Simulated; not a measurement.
# Ge2S4, r2SCAN: a self-consistent calculation at fixed positions

Program: an electronic-structure code (development build), plane waves with its own PAW datasets. The cell is a known structure type with other elements put in, at an estimated volume. It was generated, and needn't be a real material.

## Input

Lengths are in Å, energies in eV and positions fractional. Keys for the starting density, mixing and convergence are left out.

```yaml
crystal:
  lattice:
    - [0.0, 0.0, 5.591397]
    - [4.829392, -2.851209, 2.795698]
    - [4.829392, 2.851209, -2.795698]
  atoms:
    - { symbol: Ge, position: [0.25, 0.0, 0.0] }
    - { symbol: Ge, position: [0.75, 0.0, 0.0] }
    - { symbol: S, position: [0.217, 0.9, 0.334] }
    - { symbol: S, position: [0.783, 0.1, 0.666] }
    - { symbol: S, position: [0.283, 0.334, 0.9] }
    - { symbol: S, position: [0.717, 0.666, 0.1] }
kpoints:
  mp_grid: { grid: [5, 4, 4], shift: [0.5, 0.0, 0.0] }
magnetization:
  spin_polarized: false
scf:
  occupations: { method: cold, width: 0.2186 }
  lower_state_search: "off"
hamiltonian:
  pseudopotentials: { kind: paw }
  xc: r2scan
basis:
  ecutwfc: 500
```

## Result

- Free energy: -12231.0719 eV per cell, -2038.5120 eV per atom (its zero depends on the PAW datasets)
- Energy extrapolated to zero smearing: -12231.0719 eV per cell
- Valence electrons: 52
- k-points at the start of the run: 27
- Spin: not polarised

Electrons near each atom are the smooth valence density's integral over a sphere (radii in Å: Ge 1.40, S 1.32). The spheres may overlap, only waves up to 11 Å⁻¹ are summed, and the values aren't ionic charges.

| Atom | Electrons |
|---|---|
| Ge 1 | 13.58 |
| Ge 2 | 13.58 |
| S 3 | 5.45 |
| S 4 | 5.45 |
| S 5 | 5.45 |
| S 6 | 5.45 |

Long-wave Fourier components of the smooth valence density, as the integral over the cell of the density times exp(-iG·r), in electrons:

| h k l | d, Å | Re | Im |
|---|---|---|---|
| 0 0 1 | 4.910 | 26.1 | 0.00 |
| 0 1 0 | 4.910 | 26.1 | 0.00 |
| 0 1 1 | 4.829 | 25.2 | 0.00 |
| 1 0 -2 | 3.077 | -10.6 | 0.00 |
| 1 -1 -1 | 3.077 | 10.6 | 0.00 |
| 1 1 1 | 3.077 | -10.6 | 0.00 |
| 1 2 0 | 3.077 | 10.6 | 0.00 |
| 0 1 -1 | 2.851 | 10.3 | 0.00 |
| 0 1 2 | 2.804 | 17.1 | 0.00 |
| 0 2 1 | 2.804 | 17.1 | 0.00 |
| 2 1 -1 | 2.796 | -8.79 | 0.00 |
| 1 0 1 | 2.457 | -2.14 | 0.00 |
| 1 1 -2 | 2.457 | -2.14 | 0.00 |
| 1 2 -1 | 2.457 | 2.14 | 0.00 |

This state isn't known to be the ground state.
